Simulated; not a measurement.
# NdBi2O4Br, r2SCAN: a self-consistent calculation at fixed positions

Program: an electronic-structure code (development build), plane waves with its own PAW datasets. The cell is strained, with displaced atoms. It was generated, and needn't be a real material.

## Input

Lengths are in Å, energies in eV and positions fractional. Keys for the starting density, mixing and convergence are left out.

```yaml
crystal:
  lattice:
    - [3.979497, -0.007302, 0.012406]
    - [-0.007302, 3.974521, -0.007567]
    - [0.02912, -0.017761, 9.339572]
  atoms:
    - { symbol: Nd, position: [0.98797, 0.022624, 0.000918] }
    - { symbol: Bi, position: [0.492263, 0.496972, 0.716256] }
    - { symbol: Bi, position: [0.536338, 0.470779, 0.275359] }
    - { symbol: O, position: [0.501114, 0.996676, 0.842527] }
    - { symbol: O, position: [0.006268, 0.481068, 0.834078] }
    - { symbol: O, position: [0.493327, 0.016595, 0.164487] }
    - { symbol: O, position: [0.961025, 0.493298, 0.162846] }
    - { symbol: Br, position: [0.980074, 0.006582, 0.506567] }
kpoints:
  mp_grid: { grid: [5, 5, 2], shift: [0.5, 0.5, 0.0] }
magnetization:
  spin_polarized: false
scf:
  occupations: { method: fermi_dirac }
  lower_state_search: standard
hamiltonian:
  pseudopotentials: { kind: paw }
  xc: r2scan
basis:
  ecutwfc: 500
```

## Result

- Free energy: -37237.4998 eV per cell, -4654.6875 eV per atom (its zero depends on the PAW datasets)
- Energy extrapolated to zero smearing: -37237.2918 eV per cell
- Valence electrons: 75
- k-points at the start of the run: 26
- Spin: not polarised

Electrons near each atom are the smooth valence density's integral over a sphere (radii in Å: Nd 1.40, Bi 1.40, O 0.95, Br 1.40). The spheres may overlap, only waves up to 11 Å⁻¹ are summed, and the values aren't ionic charges.

| Atom | Electrons |
|---|---|
| Nd 1 | 11.43 |
| Bi 2 | 12.61 |
| Bi 3 | 12.87 |
| O 4 | 5.67 |
| O 5 | 5.68 |
| O 6 | 5.72 |
| O 7 | 5.76 |
| Br 8 | 6.09 |

Long-wave Fourier components of the smooth valence density, as its integral over the cell times exp(-iG·r), in electrons:

| h k l | d, Å | Re | Im |
|---|---|---|---|
| 0 0 1 | 9.339 | 13.4 | -0.01 |
| 0 0 2 | 4.670 | -15.7 | -1.44 |
| 1 0 0 | 3.979 | -6.72 | 3.81 |
| 0 1 0 | 3.974 | -6.66 | -4.65 |
| 1 0 1 | 3.669 | 11.0 | 0.65 |
| 0 1 -1 | 3.662 | 9.56 | -1.26 |
| 1 0 -1 | 3.653 | 4.02 | 0.06 |
| 0 1 1 | 3.652 | 6.18 | -1.36 |
| 0 0 3 | 3.113 | -6.15 | 1.29 |
| 1 0 2 | 3.038 | 24.1 | -0.43 |
| 0 1 -2 | 3.032 | 24.3 | 0.18 |
| 0 1 2 | 3.021 | 24.4 | 1.74 |
| 1 0 -2 | 3.020 | 23.3 | -1.12 |
| 1 -1 0 | 2.817 | 5.17 | -1.65 |

This state isn't known to be the ground state.
